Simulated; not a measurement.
# O6Ge2Al2, HSE06: a self-consistent calculation at fixed positions

Program: an electronic-structure code (development build), plane waves with its own PAW datasets. The cell is a known structure type with other elements put in, at an estimated volume. It was generated, and needn't be a real material.

## Input

Lengths are in Å, energies in eV and positions fractional. Keys for the starting density, mixing and convergence are left out.

```yaml
crystal:
  lattice:
    - [2.484564, 1.434468, 4.031749]
    - [-2.484564, 1.434468, 4.031749]
    - [0.0, -2.868926, 4.031749]
  atoms:
    - { symbol: O, position: [0.7943, 0.7057, 0.25] }
    - { symbol: O, position: [0.25, 0.7943, 0.7057] }
    - { symbol: O, position: [0.7057, 0.25, 0.7943] }
    - { symbol: O, position: [0.2057, 0.2943, 0.75] }
    - { symbol: O, position: [0.75, 0.2057, 0.2943] }
    - { symbol: O, position: [0.2943, 0.75, 0.2057] }
    - { symbol: Ge, position: [0.25, 0.25, 0.25] }
    - { symbol: Ge, position: [0.75, 0.75, 0.75] }
    - { symbol: Al, position: [0.0, 0.0, 0.0] }
    - { symbol: Al, position: [0.5, 0.5, 0.5] }
kpoints:
  mp_grid: { grid: [3, 3, 3], shift: [0, 0, 0] }
magnetization:
  spin_polarized: false
scf:
  occupations: { method: fermi_dirac, width: 0.0328 }
hamiltonian:
  pseudopotentials: { kind: paw }
  xc: hse06
basis:
  ecutwfc: 420
```

## Result

The hybrid ran on the mesh above. Its free energy and density were then corrected to a 5×5×5 mesh, by adding the change that a PBE run showed between the two meshes.

- Free energy: -13069.8152 eV per cell, -1306.9815 eV per atom (its zero depends on the PAW datasets)
- Valence electrons: 70
- k-points at the start of the run: 6
- Spin: not polarised

Electrons near each atom are the smooth valence density's integral over a sphere (radii in Å: O 0.95, Ge 1.40, Al 1.40). The spheres may overlap, only waves up to 11 Å⁻¹ are summed, and the values aren't ionic charges.

| Atom | Electrons |
|---|---|
| O 1 | 5.87 |
| O 2 | 5.87 |
| O 3 | 5.87 |
| O 4 | 5.87 |
| O 5 | 5.87 |
| O 6 | 5.87 |
| Ge 7 | 12.40 |
| Ge 8 | 12.40 |
| Al 9 | 5.90 |
| Al 10 | 5.90 |

Long-wave Fourier components of the smooth valence density, as its integral over the cell times exp(-iG·r), in electrons:

| h k l | d, Å | Re | Im |
|---|---|---|---|
| 1 1 0 | 3.506 | -9.69 | 0.00 |
| 0 1 1 | 3.506 | -9.69 | 0.00 |
| 1 0 1 | 3.506 | -9.69 | 0.00 |
| 0 1 -1 | 2.485 | 8.90 | 0.00 |
| 1 0 -1 | 2.485 | 8.90 | 0.00 |
| 1 -1 0 | 2.485 | 8.90 | 0.00 |
| 1 2 1 | 2.474 | 10.1 | 0.00 |
| 2 1 1 | 2.474 | 10.1 | 0.00 |
| 1 1 2 | 2.474 | 10.1 | 0.00 |
| 1 2 0 | 2.115 | 7.19 | 0.00 |
| 2 1 0 | 2.115 | -7.19 | 0.00 |
| 0 2 1 | 2.115 | -7.19 | 0.00 |
| 2 0 1 | 2.115 | 7.19 | 0.00 |
| 0 1 2 | 2.115 | 7.19 | 0.00 |

This state isn't known to be the ground state.
